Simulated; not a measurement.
# S2TlCoNi, revPBE: a self-consistent calculation at fixed positions

Program: an electronic-structure code (development build), plane waves with its own PAW datasets. The cell is a crystal's, with a point defect. It was generated, and needn't be a real material.

## Input

Lengths are in Å, energies in eV and positions fractional. Keys for the starting density, mixing and convergence are left out.

```yaml
crystal:
  lattice:
    - [-0.000952, 3.724454, -0.01296]
    - [3.728463, -0.000952, 0.012766]
    - [1.841649, 1.884194, -6.459853]
  atoms:
    - { symbol: S, position: [0.297975, 0.323537, 0.319969] }
    - { symbol: S, position: [0.637575, 0.67295, 0.693482] }
    - { symbol: Tl, position: [0.978572, 0.98441, 0.997732] }
    - { symbol: Co, position: [0.74192, 0.261916, 0.507681] }
    - { symbol: Ni, position: [0.260753, 0.731838, 0.509523] }
kpoints:
  mp_grid: { grid: [5, 5, 3], shift: [0.5, 0.0, 0.0] }
magnetization:
  spin_polarized: false
scf:
  occupations: { method: fermi_dirac, width: 0.0242 }
  lower_state_search: "off"
hamiltonian:
  pseudopotentials: { kind: paw }
  xc: revpbe
basis:
  ecutwfc: 420
```

## Result

- Free energy: -24238.1018 eV per cell, -4847.6204 eV per atom (its zero depends on the PAW datasets)
- Energy extrapolated to zero smearing: -24238.0961 eV per cell
- Valence electrons: 60
- k-points at the start of the run: 38
- Spin: not polarised

Electrons near each atom are the smooth valence density's integral over a sphere (radii in Å: S 1.32, Tl 1.40, Co 1.39, Ni 1.38). The spheres may overlap, only waves up to 11 Å⁻¹ are summed, and the values aren't ionic charges.

| Atom | Electrons |
|---|---|
| S 1 | 5.60 |
| S 2 | 5.63 |
| Tl 3 | 11.19 |
| Co 4 | 17.24 |
| Ni 5 | 18.18 |

Long-wave Fourier components of the smooth valence density, as its integral over the cell times exp(-iG·r), in electrons:

| h k l | d, Å | Re | Im |
|---|---|---|---|
| 0 0 1 | 6.460 | -25.3 | 2.09 |
| 0 1 0 | 3.589 | 2.35 | 1.71 |
| 1 0 1 | 3.585 | 5.82 | 1.44 |
| 0 1 1 | 3.576 | 6.23 | -0.05 |
| 1 0 0 | 3.572 | 3.18 | -0.55 |
| 0 0 2 | 3.230 | 30.3 | -2.38 |
| 0 1 -1 | 2.828 | 13.7 | 0.00 |
| 1 0 2 | 2.827 | 8.90 | 0.80 |
| 0 1 2 | 2.809 | 8.72 | 1.65 |
| 1 0 -1 | 2.807 | 12.1 | 2.93 |
| 1 -1 0 | 2.636 | -14.2 | 1.86 |
| 1 1 1 | 2.634 | -14.7 | 3.17 |
| 1 -1 1 | 2.449 | 27.0 | -2.01 |
| 1 1 2 | 2.439 | 27.7 | -0.97 |

This state isn't known to be the ground state.
